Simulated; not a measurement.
# LaCs2F6Ga, a composed functional: a self-consistent calculation at fixed positions

Program: an electronic-structure code (development build), plane waves with its own PAW datasets. The cell is a known structure type with other elements put in, at an estimated volume. It was generated, and needn't be a real material.

## Input

Lengths are in Å, energies in eV and positions fractional. Keys for the starting density, mixing and convergence are left out.

```yaml
crystal:
  lattice:
    - [3.254198, 5.636434, 0.0]
    - [-3.254198, 5.636434, 0.0]
    - [0.0, 0.0, 5.29712]
  atoms:
    - { symbol: La, position: [0.0, 0.0, 0.5] }
    - { symbol: Cs, position: [0.3333, 0.3333, 0.2699] }
    - { symbol: Cs, position: [0.6666, 0.6667, 0.7301] }
    - { symbol: F, position: [0.1388, 0.1392, 0.7618] }
    - { symbol: F, position: [0.722, 0.1388, 0.7618] }
    - { symbol: F, position: [0.1392, 0.722, 0.7618] }
    - { symbol: F, position: [0.278, 0.8608, 0.2382] }
    - { symbol: F, position: [0.8608, 0.8612, 0.2382] }
    - { symbol: F, position: [0.8612, 0.278, 0.2382] }
    - { symbol: Ga, position: [0.0, 0.0, 0.0] }
kpoints:
  mp_grid: { grid: [2, 2, 2], shift: [0, 0, 0] }
magnetization:
  spin_polarized: false
scf:
  occupations: { method: fermi_dirac }
hamiltonian:
  pseudopotentials: { kind: paw }
  xc:
    exchange: pbe
    correlation: pbe
    exx: { coeff: 0.155, omega: 0.113 }
total_charge: 2
basis:
  ecutwfc: 420
```

## Result

The hybrid ran on the mesh above. Its free energy and density were then corrected to a 3×3×4 mesh, by adding the change that a PBE run showed between the two meshes.

- Free energy: -26255.9282 eV per cell, -2625.5928 eV per atom (its zero depends on the PAW datasets)
- Valence electrons: 82
- k-points at the start of the run: 6
- Spin: not polarised

Electrons near each atom are the smooth valence density's integral over a sphere (radii in Å: La 1.40, Cs 1.40, F 0.96, Ga 1.40). The spheres may overlap, only waves up to 11 Å⁻¹ are summed, and the values aren't ionic charges.

| Atom | Electrons |
|---|---|
| La 1 | 9.03 |
| Cs 2 | 6.64 |
| Cs 3 | 6.64 |
| F 4 | 6.77 |
| F 5 | 6.77 |
| F 6 | 6.77 |
| F 7 | 6.77 |
| F 8 | 6.77 |
| F 9 | 6.77 |
| Ga 10 | 12.42 |

Long-wave Fourier components of the smooth valence density, as its integral over the cell times exp(-iG·r), in electrons:

| h k l | d, Å | Re | Im |
|---|---|---|---|
| 0 1 0 | 5.636 | 27.3 | 0.00 |
| 1 0 0 | 5.636 | 27.3 | 0.00 |
| 1 1 0 | 5.636 | 27.3 | 0.00 |
| 0 0 1 | 5.297 | 4.88 | 0.00 |
| 0 1 1 | 3.860 | 4.62 | 0.00 |
| 0 1 -1 | 3.860 | 6.66 | 0.00 |
| 1 0 1 | 3.860 | 4.62 | 0.00 |
| 1 0 -1 | 3.860 | 6.66 | 0.00 |
| 1 1 1 | 3.860 | 6.66 | 0.00 |
| 1 1 -1 | 3.860 | 4.62 | 0.00 |
| 1 2 0 | 3.254 | 12.6 | 0.06 |
| 1 -1 0 | 3.254 | 12.6 | 0.06 |
| 2 1 0 | 3.254 | 12.6 | -0.05 |
| 0 2 0 | 2.818 | -3.80 | 0.00 |

This state isn't known to be the ground state.
